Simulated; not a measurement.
# Na2Ni4P8, a composed functional: a self-consistent calculation at fixed positions

Program: an electronic-structure code (development build), plane waves with its own PAW datasets. The cell is a known structure type with other elements put in, then strained and with its atoms displaced. It was generated, and needn't be a real material.

## Input

Lengths are in Å, energies in eV and positions fractional. Keys for the starting density, mixing and convergence are left out.

```yaml
crystal:
  lattice:
    - [-4.84442, -0.019922, 0.029689]
    - [2.368017, -0.064853, 9.219269]
    - [2.440548, 4.66919, -0.052571]
  atoms:
    - { symbol: Na, position: [0.594153, 0.250989, 0.205136] }
    - { symbol: Na, position: [0.387879, 0.751907, 0.798224] }
    - { symbol: Ni, position: [0.029768, 0.012233, 0.241029] }
    - { symbol: Ni, position: [0.23773, 0.488265, 0.252157] }
    - { symbol: Ni, position: [0.987012, 0.985235, 0.77365] }
    - { symbol: Ni, position: [0.723143, 0.497238, 0.745611] }
    - { symbol: P, position: [0.346473, 0.130074, 0.625377] }
    - { symbol: P, position: [0.809719, 0.135621, 0.877293] }
    - { symbol: P, position: [0.039922, 0.361421, 0.859343] }
    - { symbol: P, position: [0.324684, 0.363687, 0.656844] }
    - { symbol: P, position: [0.665008, 0.848452, 0.32989] }
    - { symbol: P, position: [0.239193, 0.872114, 0.165057] }
    - { symbol: P, position: [0.93021, 0.652489, 0.13221] }
    - { symbol: P, position: [0.694174, 0.635314, 0.346199] }
kpoints:
  mp_grid: { grid: [4, 2, 4], shift: [0.0, 0.0, 0.5] }
magnetization:
  spin_polarized: false
scf:
  occupations: { method: fermi_dirac }
  lower_state_search: "off"
hamiltonian:
  pseudopotentials: { kind: paw }
  xc: { exchange: rpbe, correlation: lyp }
basis:
  ecutwfc: 420
```

## Result

- Free energy: -32439.4680 eV per cell, -2317.1049 eV per atom (its zero depends on the PAW datasets)
- Energy extrapolated to zero smearing: -32439.3728 eV per cell
- Valence electrons: 130
- k-points at the start of the run: 16
- Spin: not polarised

Electrons near each atom are the smooth valence density's integral over a sphere (radii in Å: Na 1.40, Ni 1.38, P 1.39). The spheres may overlap, only waves up to 11 Å⁻¹ are summed, and the values aren't ionic charges.

| Atom | Electrons |
|---|---|
| Na 1 | 8.34 |
| Na 2 | 8.38 |
| Ni 3 | 18.61 |
| Ni 4 | 18.22 |
| Ni 5 | 18.18 |
| Ni 6 | 18.56 |
| P 7 | 5.26 |
| P 8 | 5.62 |
| P 9 | 5.36 |
| P 10 | 5.60 |
| P 11 | 5.51 |
| P 12 | 5.69 |
| P 13 | 5.30 |
| P 14 | 5.52 |

Long-wave Fourier components of the smooth valence density, as its integral over the cell times exp(-iG·r), in electrons:

| h k l | d, Å | Re | Im |
|---|---|---|---|
| 0 1 0 | 9.233 | 0.34 | -0.87 |
| 0 0 1 | 4.659 | 7.82 | -1.17 |
| 0 2 0 | 4.616 | 43.2 | 3.66 |
| 1 0 -1 | 4.216 | 28.3 | 3.30 |
| 0 1 -1 | 4.186 | 7.22 | 1.12 |
| 1 -1 -1 | 4.182 | -19.7 | 0.21 |
| 1 0 0 | 4.176 | 18.6 | -1.87 |
| 1 -1 0 | 4.170 | 26.4 | -2.64 |
| 0 1 1 | 4.133 | 0.27 | -0.41 |
| 1 1 -1 | 3.562 | -20.9 | -6.07 |
| 1 1 0 | 3.521 | 30.7 | -1.79 |
| 1 -2 0 | 3.511 | 30.2 | -1.75 |
| 1 -2 -1 | 3.502 | 35.8 | 1.85 |
| 0 2 -1 | 3.306 | 1.37 | -0.21 |

This state isn't known to be the ground state.
